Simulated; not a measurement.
# CsIn4As3, PBE with spin-orbit coupling: a self-consistent calculation at fixed positions

Program: an electronic-structure code (development build), plane waves with its own PAW datasets. The cell is a known structure type with other elements put in, at an estimated volume. It was generated, and needn't be a real material.

## Input

Lengths are in Å, energies in eV and positions fractional. Keys for the starting density, mixing and convergence are left out.

```yaml
crystal:
  lattice:
    - [4.587276, 0.0, 0.0]
    - [0.0, 4.587276, 0.0]
    - [0.0, 0.0, 11.387363]
  atoms:
    - { symbol: Cs, position: [0.0, 0.0, 0.5] }
    - { symbol: In, position: [0.0, 0.5, 0.15912] }
    - { symbol: In, position: [0.5, 0.0, 0.15912] }
    - { symbol: In, position: [0.0, 0.5, 0.84088] }
    - { symbol: In, position: [0.5, 0.0, 0.84088] }
    - { symbol: As, position: [0.5, 0.5, 0.29233] }
    - { symbol: As, position: [0.5, 0.5, 0.70767] }
    - { symbol: As, position: [0.0, 0.0, 0.0] }
kpoints:
  mp_grid: { grid: [4, 4, 2], shift: [0.0, 0.0, 0.0] }
magnetization:
  noncollinear: true
  spin_orbit: true
scf:
  occupations: { method: fermi_dirac }
hamiltonian:
  pseudopotentials: { kind: paw_fr }
  xc: pbe
basis:
  ecutwfc: 420
```

## Result

- Free energy: -42643.5664 eV per cell, -5330.4458 eV per atom (its zero depends on the PAW datasets)
- Energy extrapolated to zero smearing: -42643.4828 eV per cell
- Valence electrons: 106
- k-points at the start of the run: 12
- Spin: spinor wavefunctions, with every site's spin moment under 0.01 μB

Electrons near each atom are the smooth valence density's integral over a sphere (radii in Å: Cs 1.40, In 1.40, As 1.40). The spheres may overlap, only waves up to 11 Å⁻¹ are summed, and the values aren't ionic charges.

| Atom | Electrons |
|---|---|
| Cs 1 | 6.68 |
| In 2 | 11.47 |
| In 3 | 11.47 |
| In 4 | 11.47 |
| In 5 | 11.47 |
| As 6 | 13.99 |
| As 7 | 13.99 |
| As 8 | 13.96 |

Long-wave Fourier components of the smooth valence density, as its integral over the cell times exp(-iG·r), in electrons:

| h k l | d, Å | Re | Im |
|---|---|---|---|
| 0 0 1 | 11.387 | 25.5 | 0.00 |
| 0 0 2 | 5.694 | -21.4 | 0.00 |
| 0 1 0 | 4.587 | -7.17 | 0.00 |
| 1 0 0 | 4.587 | -7.17 | 0.00 |
| 0 1 1 | 4.255 | 13.5 | 0.00 |
| 0 1 -1 | 4.255 | 13.5 | 0.00 |
| 1 0 1 | 4.255 | 13.5 | 0.00 |
| 1 0 -1 | 4.255 | 13.5 | 0.00 |
| 0 0 3 | 3.796 | -11.9 | 0.00 |
| 0 1 2 | 3.572 | 34.4 | 0.00 |
| 0 1 -2 | 3.572 | 34.4 | 0.00 |
| 1 0 2 | 3.572 | 34.4 | 0.00 |
| 1 0 -2 | 3.572 | 34.4 | 0.00 |
| 1 1 0 | 3.244 | 2.96 | 0.00 |

This state isn't known to be the ground state.
